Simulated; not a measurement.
# Sr2O6NH2, a composed functional: a self-consistent calculation at fixed positions

Program: an electronic-structure code (development build), plane waves with its own PAW datasets. The cell is a crystal's, with a point defect. It was generated, and needn't be a real material.

## Input

Lengths are in Å, energies in eV and positions fractional. Keys for the starting density, mixing and convergence are left out.

```yaml
crystal:
  lattice:
    - [3.281343, 5.734295, -0.041445]
    - [-3.436615, 5.823941, -0.080486]
    - [0.021038, -0.037934, 3.604912]
  atoms:
    - { symbol: Sr, position: [0.647109, 0.667207, 0.985578] }
    - { symbol: Sr, position: [0.342945, 0.325892, 0.98405] }
    - { symbol: O, position: [0.972381, 0.198406, 0.997691] }
    - { symbol: O, position: [0.192318, 0.809196, 0.004182] }
    - { symbol: O, position: [0.809083, 0.997298, 0.996546] }
    - { symbol: "N", position: [0.00958, 0.000781, 0.003633] }
    - { symbol: O, position: [0.457433, 0.997312, 0.501939] }
    - { symbol: O, position: [0.986365, 0.554858, 0.488268] }
    - { symbol: O, position: [0.540034, 0.468763, 0.49386] }
    - { symbol: H, position: [0.288652, 0.011843, 0.495028] }
    - { symbol: H, position: [0.69089, 0.314852, 0.506504] }
kpoints:
  mp_grid: { grid: [3, 3, 5], shift: [0.5, 0.0, 0.0] }
magnetization:
  spin_polarized: false
scf:
  occupations: { method: fermi_dirac, width: 0.0134 }
  lower_state_search: "off"
hamiltonian:
  pseudopotentials: { kind: paw }
  xc: { exchange: { pbe: 0.55, rpw86: 0.45 }, correlation: lda }
total_charge: 1
basis:
  ecutwfc: 420
```

## Result

- Free energy: -11104.8488 eV per cell, -1009.5317 eV per atom (its zero depends on the PAW datasets)
- Energy extrapolated to zero smearing: -11104.8430 eV per cell
- Valence electrons: 62
- k-points at the start of the run: 23
- Spin: not polarised

Electrons near each atom are the smooth valence density's integral over a sphere (radii in Å: Sr 1.40, O 0.95, N 1.02, H 0.66). The spheres may overlap, only waves up to 11 Å⁻¹ are summed, and the values aren't ionic charges.

| Atom | Electrons |
|---|---|
| Sr 1 | 8.00 |
| Sr 2 | 7.96 |
| O 3 | 5.97 |
| O 4 | 5.91 |
| O 5 | 5.75 |
| N 6 | 6.47 |
| O 7 | 5.68 |
| O 8 | 5.31 |
| O 9 | 5.74 |
| H 10 | 0.84 |
| H 11 | 0.93 |

Long-wave Fourier components of the smooth valence density, as its integral over the cell times exp(-iG·r), in electrons:

| h k l | d, Å | Re | Im |
|---|---|---|---|
| 0 1 0 | 5.874 | 1.41 | 0.02 |
| 1 1 0 | 5.777 | 2.81 | -1.55 |
| 1 0 0 | 5.740 | -1.15 | 0.82 |
| 0 0 1 | 3.604 | 13.0 | 0.55 |
| 1 2 0 | 3.380 | 7.76 | 0.12 |
| 1 -1 0 | 3.358 | 7.49 | -0.48 |
| 2 1 0 | 3.303 | 8.50 | 1.21 |
| 0 1 -1 | 3.100 | 9.45 | -0.37 |
| 1 1 -1 | 3.087 | 10.7 | 1.08 |
| 1 0 -1 | 3.053 | 9.92 | 0.85 |
| 1 0 1 | 3.051 | 9.72 | -0.64 |
| 0 1 1 | 3.045 | 10.0 | -0.19 |
| 1 1 1 | 3.030 | 10.6 | 0.25 |
| 0 2 0 | 2.937 | 7.60 | -0.37 |

This state isn't known to be the ground state.
